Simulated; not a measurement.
# PLiS4Ag, a composed functional: a self-consistent calculation at fixed positions

Program: an electronic-structure code (development build), plane waves with its own PAW datasets. The cell is a known structure type with other elements put in, then strained and with its atoms displaced. It was generated, and needn't be a real material.

## Input

Lengths are in Å, energies in eV and positions fractional. Keys for the starting density, mixing and convergence are left out.

```yaml
crystal:
  lattice:
    - [0.006029, 5.794503, 0.04973]
    - [5.738156, 0.006029, -0.103094]
    - [2.95217, 2.861638, -4.607016]
  atoms:
    - { symbol: P, position: [0.717594, 0.234668, 0.519631] }
    - { symbol: Li, position: [0.495658, 0.513947, 0.983344] }
    - { symbol: S, position: [0.430844, 0.937162, 0.69608] }
    - { symbol: S, position: [0.038357, 0.130926, 0.299558] }
    - { symbol: S, position: [0.842124, 0.336789, 0.728329] }
    - { symbol: S, position: [0.665083, 0.560219, 0.278781] }
    - { symbol: Ag, position: [0.997134, 0.018743, 0.994752] }
kpoints:
  mp_grid: { grid: [2, 2, 2], shift: [0, 0, 0] }
magnetization:
  spin_polarized: false
scf:
  occupations: { method: fermi_dirac }
hamiltonian:
  pseudopotentials: { kind: paw }
  xc:
    exchange: pbe
    correlation: pbe
    exx: [{ coeff: 0.156, omega: 0.425 }, { coeff: 0.044 }]
basis:
  ecutwfc: 420
```

## Result

The hybrid ran on the mesh above. Its free energy and density were then corrected to a 4×4×4 mesh, by adding the change that a PBE run showed between the two meshes.

- Free energy: -12164.1291 eV per cell, -1737.7327 eV per atom (its zero depends on the PAW datasets)
- Valence electrons: 51
- k-points at the start of the run: 8
- Spin: not polarised

Electrons near each atom are the smooth valence density's integral over a sphere (radii in Å: P 1.39, Li 1.40, S 1.32, Ag 1.40). The spheres may overlap, only waves up to 11 Å⁻¹ are summed, and the values aren't ionic charges.

| Atom | Electrons |
|---|---|
| P 1 | 6.38 |
| Li 2 | 2.73 |
| S 3 | 5.73 |
| S 4 | 5.51 |
| S 5 | 5.56 |
| S 6 | 5.70 |
| Ag 7 | 18.25 |

Long-wave Fourier components of the smooth valence density, as its integral over the cell times exp(-iG·r), in electrons:

| h k l | d, Å | Re | Im |
|---|---|---|---|
| 0 1 1 | 4.940 | 13.2 | 5.27 |
| 1 0 0 | 4.934 | 13.5 | 8.03 |
| 1 0 1 | 4.859 | 14.9 | -6.19 |
| 0 1 0 | 4.785 | 14.5 | -8.49 |
| 0 0 1 | 4.578 | 10.7 | 1.07 |
| 1 1 1 | 4.081 | 13.6 | -1.45 |
| 1 -1 0 | 4.071 | 12.8 | 1.71 |
| 1 -1 -1 | 3.100 | 16.8 | 11.3 |
| 1 1 2 | 3.067 | 15.7 | 10.1 |
| 1 1 0 | 3.026 | 17.1 | -10.1 |
| 1 -1 1 | 2.987 | 15.8 | -6.70 |
| 2 0 1 | 2.897 | 7.53 | 1.08 |
| 0 2 1 | 2.868 | 6.96 | -3.35 |
| 0 1 2 | 2.735 | 10.6 | -1.21 |

This state isn't known to be the ground state.
